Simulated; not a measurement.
# MoCl6, PBE: a self-consistent calculation at fixed positions

Program: an electronic-structure code (development build), plane waves with its own PAW datasets. The cell is a crystal's, with a point defect. It was generated, and needn't be a real material.

## Input

Lengths are in Å, energies in eV and positions fractional. Keys for the starting density, mixing and convergence are left out.

```yaml
crystal:
  lattice:
    - [3.11632, 5.023887, 0.030636]
    - [3.139772, -5.038547, 0.024103]
    - [4.188525, -0.013956, -6.264262]
  atoms:
    - { symbol: Mo, position: [0.88845, 0.152028, 0.983157] }
    - { symbol: Cl, position: [0.659086, 0.351444, 0.798008] }
    - { symbol: Cl, position: [0.667693, 0.33486, 0.209974] }
    - { symbol: Cl, position: [0.322142, 0.676374, 0.209954] }
    - { symbol: Cl, position: [0.396135, 0.668425, 0.761849] }
    - { symbol: Cl, position: [0.021803, 0.016185, 0.734139] }
    - { symbol: Cl, position: [0.009764, 0.022149, 0.282006] }
kpoints:
  mp_grid: { grid: [4, 4, 3], shift: [0.5, 0.0, 0.5] }
magnetization:
  spin_polarized: false
scf:
  occupations: { method: fermi_dirac }
  lower_state_search: "off"
hamiltonian:
  pseudopotentials: { kind: paw }
  xc: pbe
basis:
  ecutwfc: 420
```

## Result

- Free energy: -11434.8631 eV per cell, -1633.5519 eV per atom (its zero depends on the PAW datasets)
- Energy extrapolated to zero smearing: -11434.7818 eV per cell
- Valence electrons: 56
- k-points at the start of the run: 24
- Spin: not polarised

Electrons near each atom are the smooth valence density's integral over a sphere (radii in Å: Mo 1.40, Cl 1.28). The spheres may overlap, only waves up to 11 Å⁻¹ are summed, and the values aren't ionic charges.

| Atom | Electrons |
|---|---|
| Mo 1 | 11.99 |
| Cl 2 | 6.05 |
| Cl 3 | 6.05 |
| Cl 4 | 6.00 |
| Cl 5 | 6.02 |
| Cl 6 | 6.10 |
| Cl 7 | 6.01 |

Long-wave Fourier components of the smooth valence density, as its integral over the cell times exp(-iG·r), in electrons:

| h k l | d, Å | Re | Im |
|---|---|---|---|
| 0 0 1 | 6.301 | 15.1 | 1.33 |
| 0 1 1 | 5.119 | 2.49 | -9.46 |
| 1 0 1 | 5.097 | 2.51 | 6.79 |
| 1 -1 0 | 5.031 | 1.02 | 10.8 |
| 0 1 0 | 4.647 | 5.49 | -9.12 |
| 1 0 0 | 4.635 | 6.24 | 6.67 |
| 1 -1 -1 | 3.934 | -2.68 | 5.37 |
| 1 -1 1 | 3.929 | -5.19 | 10.8 |
| 0 1 2 | 3.527 | 7.51 | -4.72 |
| 1 0 2 | 3.518 | 4.12 | 8.23 |
| 0 0 2 | 3.150 | -12.4 | 1.49 |
| 1 1 1 | 3.089 | 11.4 | -1.36 |
| 0 1 -1 | 3.089 | 1.43 | -6.71 |
| 1 0 -1 | 3.086 | 4.20 | 6.42 |

This state isn't known to be the ground state.
